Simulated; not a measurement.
# P8Mn2In4, PBE: a self-consistent calculation at fixed positions

Program: an electronic-structure code (development build), plane waves with its own PAW datasets. The cell is a known structure type with other elements put in, then strained and with its atoms displaced. It was generated, and needn't be a real material.

## Input

Lengths are in Å, energies in eV and positions fractional. Keys for the starting density, mixing and convergence are left out.

```yaml
crystal:
  lattice:
    - [2.840049, 5.00306, 0.058333]
    - [2.854489, -5.011435, -0.026622]
    - [-0.054737, -0.085049, -10.041155]
  atoms:
    - { symbol: P, position: [0.64865, 0.852603, 0.004699] }
    - { symbol: P, position: [0.325663, 0.224866, 0.002359] }
    - { symbol: P, position: [0.806941, 0.666626, 0.507471] }
    - { symbol: P, position: [0.168732, 0.305372, 0.501948] }
    - { symbol: Mn, position: [0.501868, 0.49937, 0.738166] }
    - { symbol: Mn, position: [0.499464, 0.490933, 0.244898] }
    - { symbol: P, position: [0.528717, 0.979507, 0.664054] }
    - { symbol: P, position: [0.006107, 0.481663, 0.827804] }
    - { symbol: P, position: [0.475535, 0.017693, 0.332891] }
    - { symbol: P, position: [0.038973, 0.53089, 0.195719] }
    - { symbol: In, position: [0.24917, 0.772266, 0.995611] }
    - { symbol: In, position: [0.762593, 0.247446, 0.008858] }
    - { symbol: In, position: [0.737864, 0.221611, 0.503786] }
    - { symbol: In, position: [0.227191, 0.754037, 0.530527] }
kpoints:
  mp_grid: { grid: [4, 4, 2], shift: [0.0, 0.5, 0.0] }
magnetization:
  spin_polarized: false
scf:
  occupations: { method: fermi_dirac }
  lower_state_search: "off"
hamiltonian:
  pseudopotentials: { kind: paw }
  xc: pbe
basis:
  ecutwfc: 420
```

## Result

- Free energy: -36211.4409 eV per cell, -2586.5315 eV per atom (its zero depends on the PAW datasets)
- Energy extrapolated to zero smearing: -36211.1354 eV per cell
- Valence electrons: 122
- k-points at the start of the run: 16
- Spin: not polarised

Electrons near each atom are the smooth valence density's integral over a sphere (radii in Å: P 1.39, Mn 1.40, In 1.40). The spheres may overlap, only waves up to 11 Å⁻¹ are summed, and the values aren't ionic charges.

| Atom | Electrons |
|---|---|
| P 1 | 5.19 |
| P 2 | 4.40 |
| P 3 | 4.61 |
| P 4 | 4.48 |
| Mn 5 | 13.81 |
| Mn 6 | 13.81 |
| P 7 | 5.26 |
| P 8 | 4.61 |
| P 9 | 4.58 |
| P 10 | 4.39 |
| In 11 | 12.29 |
| In 12 | 12.32 |
| In 13 | 12.49 |
| In 14 | 12.36 |

Long-wave Fourier components of the smooth valence density, as its integral over the cell times exp(-iG·r), in electrons:

| h k l | d, Å | Re | Im |
|---|---|---|---|
| 0 0 1 | 10.040 | -1.34 | 2.00 |
| 0 0 2 | 5.020 | 20.8 | -7.81 |
| 1 -1 0 | 5.007 | -20.6 | 0.03 |
| 0 1 0 | 4.956 | -22.0 | -1.26 |
| 1 0 0 | 4.943 | -24.8 | -0.77 |
| 1 -1 -1 | 4.511 | 0.98 | 3.13 |
| 1 0 -1 | 4.467 | -0.21 | -1.43 |
| 1 -1 1 | 4.450 | -2.58 | 0.02 |
| 0 1 -1 | 4.447 | 2.42 | -0.50 |
| 0 1 1 | 4.442 | -3.53 | -0.30 |
| 1 0 1 | 4.404 | 1.08 | -0.81 |
| 1 -1 -2 | 3.575 | -45.5 | -0.48 |
| 1 0 -2 | 3.554 | 22.9 | -1.59 |
| 0 1 -2 | 3.529 | 23.4 | -2.37 |

This state isn't known to be the ground state.
